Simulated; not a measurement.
# ZrK2B2O6, a composed functional: a self-consistent calculation at fixed positions

Program: an electronic-structure code (development build), plane waves with its own PAW datasets. The cell is strained, with displaced atoms. It was generated, and needn't be a real material.

## Input

Lengths are in Å, energies in eV and positions fractional. Keys for the starting density, mixing and convergence are left out.

```yaml
crystal:
  lattice:
    - [2.57949, 4.483882, 0.016401]
    - [-2.636201, 4.516625, -0.180686]
    - [0.236745, -3.105007, 5.858446]
  atoms:
    - { symbol: Zr, position: [0.003079, 0.001845, 0.002107] }
    - { symbol: K, position: [0.210873, 0.204042, 0.626649] }
    - { symbol: K, position: [0.791151, 0.79225, 0.370267] }
    - { symbol: B, position: [0.39916, 0.412432, 0.209924] }
    - { symbol: B, position: [0.594487, 0.597962, 0.789339] }
    - { symbol: O, position: [0.260087, 0.251704, 0.218216] }
    - { symbol: O, position: [0.710286, 0.250809, 0.210529] }
    - { symbol: O, position: [0.246317, 0.704666, 0.202105] }
    - { symbol: O, position: [0.297283, 0.746508, 0.785351] }
    - { symbol: O, position: [0.750182, 0.748834, 0.791787] }
    - { symbol: O, position: [0.749037, 0.29119, 0.787496] }
kpoints:
  mp_grid: { grid: [4, 4, 3], shift: [0.5, 0.0, 0.5] }
magnetization:
  spin_polarized: false
scf:
  occupations: { method: gaussian, width: 0.2067 }
  lower_state_search: "off"
hamiltonian:
  pseudopotentials: { kind: paw }
  xc: { exchange: rpbe, correlation: vwn5 }
basis:
  ecutwfc: 420
```

## Result

- Free energy: -11160.0446 eV per cell, -1014.5495 eV per atom (its zero depends on the PAW datasets)
- Energy extrapolated to zero smearing: -11160.0446 eV per cell
- Valence electrons: 72
- k-points at the start of the run: 24
- Spin: not polarised

Electrons near each atom are the smooth valence density's integral over a sphere (radii in Å: Zr 1.40, K 1.40, B 1.15, O 0.95). The spheres may overlap, only waves up to 11 Å⁻¹ are summed, and the values aren't ionic charges.

| Atom | Electrons |
|---|---|
| Zr 1 | 10.59 |
| K 2 | 7.91 |
| K 3 | 7.91 |
| B 4 | 5.38 |
| B 5 | 5.51 |
| O 6 | 5.98 |
| O 7 | 5.97 |
| O 8 | 5.98 |
| O 9 | 6.02 |
| O 10 | 5.98 |
| O 11 | 5.93 |

Long-wave Fourier components of the smooth valence density, as the integral over the cell of the density times exp(-iG·r), in electrons:

| h k l | d, Å | Re | Im |
|---|---|---|---|
| 0 0 1 | 5.788 | 8.51 | -0.14 |
| 1 1 -1 | 4.392 | 4.99 | -0.12 |
| 1 0 0 | 4.392 | 5.31 | -0.13 |
| 0 1 0 | 4.293 | 5.48 | -0.02 |
| 0 1 -1 | 4.157 | 7.61 | 0.43 |
| 1 1 0 | 3.937 | 7.66 | 0.18 |
| 1 0 -1 | 3.910 | 7.57 | 0.36 |
| 1 0 1 | 3.195 | -0.21 | -0.16 |
| 1 1 -2 | 3.181 | -0.11 | 0.91 |
| 0 1 1 | 3.010 | -0.79 | 0.50 |
| 0 0 2 | 2.894 | -20.6 | -0.37 |
| 0 1 -2 | 2.873 | 23.0 | 0.22 |
| 1 1 1 | 2.703 | 22.9 | 0.25 |
| 1 0 -2 | 2.686 | 22.5 | -0.15 |

This state isn't known to be the ground state.
